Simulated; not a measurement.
# Tm4InGe4Ni2, PBE: a self-consistent calculation at fixed positions

Program: an electronic-structure code (development build), plane waves with its own PAW datasets. The cell matches entry 4332550 of the Crystallography Open Database, at 1.050 times its volume per atom.

## Input

Lengths are in Å, energies in eV and positions fractional. Keys for the starting density, mixing and convergence are left out.

```yaml
crystal:
  lattice:
    - [0.0, 4.243045, 0.0]
    - [7.751355, -2.121522, 0.0]
    - [2.244168, 0.0, -6.693526]
  atoms:
    - { symbol: Tm, position: [0.4094, 0.8188, 0.38885] }
    - { symbol: Tm, position: [0.5906, 0.1812, 0.61115] }
    - { symbol: Tm, position: [0.3447, 0.6894, 0.93666] }
    - { symbol: Tm, position: [0.6553, 0.3106, 0.06334] }
    - { symbol: In, position: [0.0, 0.0, 0.0] }
    - { symbol: Ge, position: [0.20088, 0.40176, 0.7371] }
    - { symbol: Ge, position: [0.79912, 0.59824, 0.2629] }
    - { symbol: Ge, position: [0.06519, 0.13038, 0.33771] }
    - { symbol: Ge, position: [0.93481, 0.86962, 0.66229] }
    - { symbol: Ni, position: [0.21809, 0.43618, 0.3616] }
    - { symbol: Ni, position: [0.78191, 0.56382, 0.6384] }
kpoints:
  mp_grid: { grid: [5, 3, 3], shift: [0.5, 0.5, 0.5] }
magnetization:
  spin_polarized: false
scf:
  occupations: { method: fermi_dirac }
  lower_state_search: "off"
hamiltonian:
  pseudopotentials: { kind: paw }
  xc: pbe
basis:
  ecutwfc: 420
```

## Result

- Free energy: -86110.2695 eV per cell, -7828.2063 eV per atom (its zero depends on the PAW datasets)
- Energy extrapolated to zero smearing: -86109.4901 eV per cell
- Valence electrons: 197
- k-points at the start of the run: 23
- Spin: not polarised

Electrons near each atom are the smooth valence density's integral over a sphere (radii in Å: Tm 1.40, In 1.40, Ge 1.40, Ni 1.38). The spheres may overlap, only waves up to 11 Å⁻¹ are summed, and the values aren't ionic charges.

| Atom | Electrons |
|---|---|
| Tm 1 | 20.91 |
| Tm 2 | 20.91 |
| Tm 3 | 20.90 |
| Tm 4 | 20.90 |
| In 5 | 11.47 |
| Ge 6 | 13.12 |
| Ge 7 | 13.12 |
| Ge 8 | 13.18 |
| Ge 9 | 13.18 |
| Ni 10 | 17.69 |
| Ni 11 | 17.69 |

Long-wave Fourier components of the smooth valence density, as its integral over the cell times exp(-iG·r), in electrons:

| h k l | d, Å | Re | Im |
|---|---|---|---|
| 0 1 0 | 7.349 | -21.3 | 0.00 |
| 0 0 1 | 6.694 | -19.4 | 0.00 |
| 0 1 1 | 5.986 | -5.54 | 0.00 |
| 0 1 -1 | 4.313 | -1.15 | 0.00 |
| 1 0 0 | 4.077 | -8.28 | 0.00 |
| 1 -1 0 | 4.077 | -8.28 | 0.00 |
| 0 2 1 | 3.765 | -6.09 | 0.00 |
| 0 2 0 | 3.675 | -12.9 | 0.00 |
| 1 -1 -1 | 3.627 | -11.3 | 0.00 |
| 1 0 1 | 3.627 | -11.3 | 0.00 |
| 0 1 2 | 3.493 | -13.1 | 0.00 |
| 1 0 -1 | 3.353 | 8.27 | 0.00 |
| 1 -1 1 | 3.353 | 8.27 | 0.00 |
| 0 0 2 | 3.347 | 2.95 | 0.00 |

This state isn't known to be the ground state.
